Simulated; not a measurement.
# In4Pr2Pd2, r2SCAN: a self-consistent calculation at fixed positions

Program: an electronic-structure code (development build), plane waves with its own PAW datasets. The cell is a known structure type with other elements put in, then strained and with its atoms displaced. It was generated, and needn't be a real material.

## Input

Lengths are in Å, energies in eV and positions fractional. Keys for the starting density, mixing and convergence are left out.

```yaml
crystal:
  lattice:
    - [4.441738, -0.039843, -0.011868]
    - [-0.039843, 4.426513, 0.036434]
    - [-0.026033, 0.07992, 9.919244]
  atoms:
    - { symbol: In, position: [0.71221, 0.22024, 0.510864] }
    - { symbol: In, position: [0.274778, 0.725364, 0.499364] }
    - { symbol: In, position: [0.302937, 0.185831, 0.671395] }
    - { symbol: In, position: [0.804194, 0.787876, 0.34659] }
    - { symbol: Pr, position: [0.216706, 0.236498, 0.251582] }
    - { symbol: Pr, position: [0.804714, 0.74985, 0.754831] }
    - { symbol: Pd, position: [0.77597, 0.367366, 0.992145] }
    - { symbol: Pd, position: [0.198199, 0.747864, 0.005795] }
kpoints:
  mp_grid: { grid: [4, 4, 2], shift: [0.5, 0.5, 0.0] }
magnetization:
  spin_polarized: false
scf:
  occupations: { method: fermi_dirac }
  lower_state_search: standard
hamiltonian:
  pseudopotentials: { kind: paw }
  xc: r2scan
basis:
  ecutwfc: 500
```

## Result

- Free energy: -50312.6906 eV per cell, -6289.0863 eV per atom (its zero depends on the PAW datasets)
- Energy extrapolated to zero smearing: -50312.3304 eV per cell
- Valence electrons: 114
- k-points at the start of the run: 16
- Spin: not polarised

Electrons near each atom are the smooth valence density's integral over a sphere (radii in Å: In 1.40, Pr 1.40, Pd 1.40). The spheres may overlap, only waves up to 11 Å⁻¹ are summed, and the values aren't ionic charges.

| Atom | Electrons |
|---|---|
| In 1 | 11.88 |
| In 2 | 11.82 |
| In 3 | 11.83 |
| In 4 | 11.84 |
| Pr 5 | 10.41 |
| Pr 6 | 10.44 |
| Pd 7 | 17.16 |
| Pd 8 | 17.15 |

Long-wave Fourier components of the smooth valence density, as the integral over the cell of the density times exp(-iG·r), in electrons:

| h k l | d, Å | Re | Im |
|---|---|---|---|
| 0 0 1 | 9.918 | -2.46 | 1.74 |
| 0 0 2 | 4.959 | 23.4 | 0.89 |
| 1 0 0 | 4.441 | 8.01 | 0.09 |
| 0 1 0 | 4.426 | -2.79 | 4.44 |
| 0 1 1 | 4.066 | -11.7 | 3.28 |
| 1 0 -1 | 4.061 | 11.9 | 4.69 |
| 1 0 1 | 4.046 | 8.54 | -4.32 |
| 0 1 -1 | 4.017 | -14.3 | 2.37 |
| 0 1 2 | 3.329 | -24.7 | 2.84 |
| 1 0 -2 | 3.317 | 14.7 | -3.08 |
| 0 0 3 | 3.306 | 24.7 | -0.68 |
| 1 0 2 | 3.300 | -14.8 | 7.16 |
| 0 1 -2 | 3.276 | 1.79 | 6.62 |
| 1 -1 0 | 3.163 | -11.9 | -15.7 |

This state isn't known to be the ground state. Spin polarisation was switched off, and a magnetic state may lie much lower.
